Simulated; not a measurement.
# WSe2Li, r2SCAN: a self-consistent calculation at fixed positions

Program: an electronic-structure code (development build), plane waves with its own PAW datasets. The cell is a known structure type with other elements put in, at an estimated volume. It was generated, and needn't be a real material.

## Input

Lengths are in Å, energies in eV and positions fractional. Keys for the starting density, mixing and convergence are left out.

```yaml
crystal:
  lattice:
    - [3.603845, 0.0, 0.0]
    - [-1.801922, 3.121023, 0.0]
    - [0.0, 0.0, 6.02657]
  atoms:
    - { symbol: W, position: [0.0, 0.0, 0.0] }
    - { symbol: Se, position: [0.3333, 0.6667, 0.25] }
    - { symbol: Se, position: [0.6667, 0.3333, 0.75] }
    - { symbol: Li, position: [0.0, 0.0, 0.5] }
kpoints:
  mp_grid: { grid: [6, 6, 3], shift: [0.0, 0.0, 0.0] }
magnetization:
  spin_polarized: false
scf:
  occupations: { method: fermi_dirac, width: 0.0412 }
  lower_state_search: "off"
hamiltonian:
  pseudopotentials: { kind: paw }
  xc: r2scan
basis:
  ecutwfc: 500
```

## Result

- Free energy: -21560.5002 eV per cell, -5390.1250 eV per atom (its zero depends on the PAW datasets)
- Energy extrapolated to zero smearing: -21560.4934 eV per cell
- Valence electrons: 49
- k-points at the start of the run: 34
- Spin: not polarised

Electrons near each atom are the smooth valence density's integral over a sphere (radii in Å: W 1.40, Se 1.40, Li 1.40). The spheres may overlap, only waves up to 11 Å⁻¹ are summed, and the values aren't ionic charges.

| Atom | Electrons |
|---|---|
| W 1 | 12.47 |
| Se 2 | 15.37 |
| Se 3 | 15.37 |
| Li 4 | 3.05 |

Long-wave Fourier components of the smooth valence density, as its integral over the cell times exp(-iG·r), in electrons:

| h k l | d, Å | Re | Im |
|---|---|---|---|
| 0 0 1 | 6.027 | 9.16 | 0.00 |
| 1 0 0 | 3.121 | -1.60 | 0.00 |
| 0 1 0 | 3.121 | -1.60 | 0.00 |
| 1 -1 0 | 3.121 | -1.61 | 0.00 |
| 0 0 2 | 3.013 | -12.8 | 0.00 |
| 1 0 1 | 2.771 | -13.0 | 0.00 |
| 1 0 -1 | 2.771 | 22.8 | 0.00 |
| 0 1 1 | 2.771 | 22.8 | 0.00 |
| 0 1 -1 | 2.771 | -13.0 | 0.00 |
| 1 -1 1 | 2.771 | 22.8 | 0.00 |
| 1 -1 -1 | 2.771 | -13.0 | 0.00 |
| 1 0 2 | 2.168 | 14.5 | 0.00 |
| 1 0 -2 | 2.168 | 14.4 | 0.00 |
| 0 1 2 | 2.168 | 14.4 | 0.00 |

This state isn't known to be the ground state.
